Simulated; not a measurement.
# Tl2Be2, PBE: a self-consistent calculation at fixed positions

Program: an electronic-structure code (development build), plane waves with its own PAW datasets. The cell is a known structure type with other elements put in, then strained and with its atoms displaced. It was generated, and needn't be a real material.

## Input

Lengths are in Å, energies in eV and positions fractional. Keys for the starting density, mixing and convergence are left out.

```yaml
crystal:
  lattice:
    - [2.169849, 3.760915, 0.023146]
    - [-2.172311, 3.762336, 0.004336]
    - [0.030324, 0.025579, 6.985993]
  atoms:
    - { symbol: Tl, position: [0.329091, 0.331731, 0.381601] }
    - { symbol: Tl, position: [0.671777, 0.671303, 0.872248] }
    - { symbol: Be, position: [0.329555, 0.340268, 0.990924] }
    - { symbol: Be, position: [0.671214, 0.655665, 0.496967] }
kpoints:
  mp_grid: { grid: [5, 5, 3], shift: [0.5, 0.5, 0.5] }
magnetization:
  spin_polarized: false
scf:
  occupations: { method: fermi_dirac }
  lower_state_search: "off"
hamiltonian:
  pseudopotentials: { kind: paw }
  xc: pbe
basis:
  ecutwfc: 420
```

## Result

- Free energy: -23069.7494 eV per cell, -5767.4373 eV per atom (its zero depends on the PAW datasets)
- Energy extrapolated to zero smearing: -23069.7132 eV per cell
- Valence electrons: 30
- k-points at the start of the run: 38
- Spin: not polarised

Electrons near each atom are the smooth valence density's integral over a sphere (radii in Å: Tl 1.40, Be 1.31). The spheres may overlap, only waves up to 11 Å⁻¹ are summed, and the values aren't ionic charges.

| Atom | Electrons |
|---|---|
| Tl 1 | 11.28 |
| Tl 2 | 11.29 |
| Be 3 | 1.41 |
| Be 4 | 1.45 |

Long-wave Fourier components of the smooth valence density, as its integral over the cell times exp(-iG·r), in electrons:

| h k l | d, Å | Re | Im |
|---|---|---|---|
| 0 0 1 | 6.986 | -0.47 | 0.54 |
| 0 1 0 | 3.762 | -9.03 | 0.08 |
| 1 1 0 | 3.761 | -9.89 | 0.09 |
| 1 0 0 | 3.760 | -8.75 | 0.04 |
| 0 0 2 | 3.493 | 1.75 | 16.0 |
| 1 0 1 | 3.326 | -9.14 | 8.38 |
| 1 1 1 | 3.322 | 8.91 | -8.37 |
| 0 1 -1 | 3.317 | 9.51 | 8.59 |
| 0 1 1 | 3.307 | -8.96 | 8.41 |
| 1 1 -1 | 3.302 | -8.77 | -7.74 |
| 1 0 -1 | 3.295 | 9.40 | 8.61 |
| 1 0 2 | 2.573 | -0.35 | -6.02 |
| 1 1 2 | 2.569 | -0.46 | -5.62 |
| 0 1 -2 | 2.564 | -0.36 | 4.94 |

This state isn't known to be the ground state.
